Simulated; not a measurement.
# HgSnCu2S4, PBE: a self-consistent calculation at fixed positions

Program: an electronic-structure code (development build), plane waves with its own PAW datasets. The cell is strained, with displaced atoms. It was generated, and needn't be a real material.

## Input

Lengths are in Å, energies in eV and positions fractional. Keys for the starting density, mixing and convergence are left out.

```yaml
crystal:
  lattice:
    - [-0.0248, 5.453987, 0.067816]
    - [5.355606, -0.0248, -0.034594]
    - [2.699069, 2.648598, -5.250094]
  atoms:
    - { symbol: Hg, position: [0.997659, 0.005818, 0.003794] }
    - { symbol: Sn, position: [0.501094, 0.499549, 0.992284] }
    - { symbol: Cu, position: [0.249526, 0.75998, 0.494489], spin: 1, spin_axis: [-0.6914, -0.22205, 0.6875] }
    - { symbol: Cu, position: [0.746328, 0.261362, 0.499353], spin: 1, spin_axis: [-0.98732, -0.05455, 0.14909] }
    - { symbol: S, position: [0.583059, 0.601839, 0.279911] }
    - { symbol: S, position: [0.393223, 0.863919, 0.735328] }
    - { symbol: S, position: [0.123929, 0.116737, 0.27868] }
    - { symbol: S, position: [0.873395, 0.403594, 0.723827] }
kpoints:
  mp_grid: { grid: [4, 4, 4], shift: [0.0, 0.0, 0.0] }
magnetization:
  noncollinear: true
  spin_orbit: false
scf:
  occupations: { method: methfessel_paxton, width: 0.0276 }
hamiltonian:
  pseudopotentials: { kind: paw }
  xc: pbe
basis:
  ecutwfc: 420
```

## Result

- Free energy: -36697.5525 eV per cell, -4587.1941 eV per atom (its zero depends on the PAW datasets)
- Energy extrapolated to zero smearing: -36697.5525 eV per cell
- Valence electrons: 96
- k-points at the start of the run: 36
- Spin: spinor wavefunctions, with every site's spin moment under 0.01 μB

Electrons near each atom are the smooth valence density's integral over a sphere (radii in Å: Hg 1.40, Sn 1.40, Cu 1.40, S 1.32). The spheres may overlap, only waves up to 11 Å⁻¹ are summed, and the values aren't ionic charges.

| Atom | Electrons |
|---|---|
| Hg 1 | 18.76 |
| Sn 2 | 12.72 |
| Cu 3 | 19.07 |
| Cu 4 | 18.88 |
| S 5 | 5.57 |
| S 6 | 5.60 |
| S 7 | 5.62 |
| S 8 | 5.60 |

Long-wave Fourier components of the smooth valence density, as its integral over the cell times exp(-iG·r), in electrons:

| h k l | d, Å | Re | Im |
|---|---|---|---|
| 0 0 1 | 5.265 | -9.20 | -0.46 |
| 1 0 0 | 4.892 | 4.09 | -0.18 |
| 0 1 1 | 4.798 | 5.38 | -1.85 |
| 1 0 1 | 4.793 | 4.03 | -0.46 |
| 0 1 0 | 4.749 | 4.33 | -0.12 |
| 1 -1 0 | 3.838 | -7.46 | -1.65 |
| 1 1 1 | 3.804 | -7.56 | 0.66 |
| 1 -1 -1 | 3.141 | 50.5 | 13.4 |
| 1 1 0 | 3.095 | 51.3 | -12.7 |
| 1 1 2 | 3.071 | 50.3 | 10.2 |
| 1 -1 1 | 3.063 | 50.1 | -7.05 |
| 1 0 -1 | 2.985 | 5.89 | 0.68 |
| 0 1 2 | 2.953 | 3.76 | -1.87 |
| 0 1 -1 | 2.919 | 4.91 | 0.58 |

This state isn't known to be the ground state.
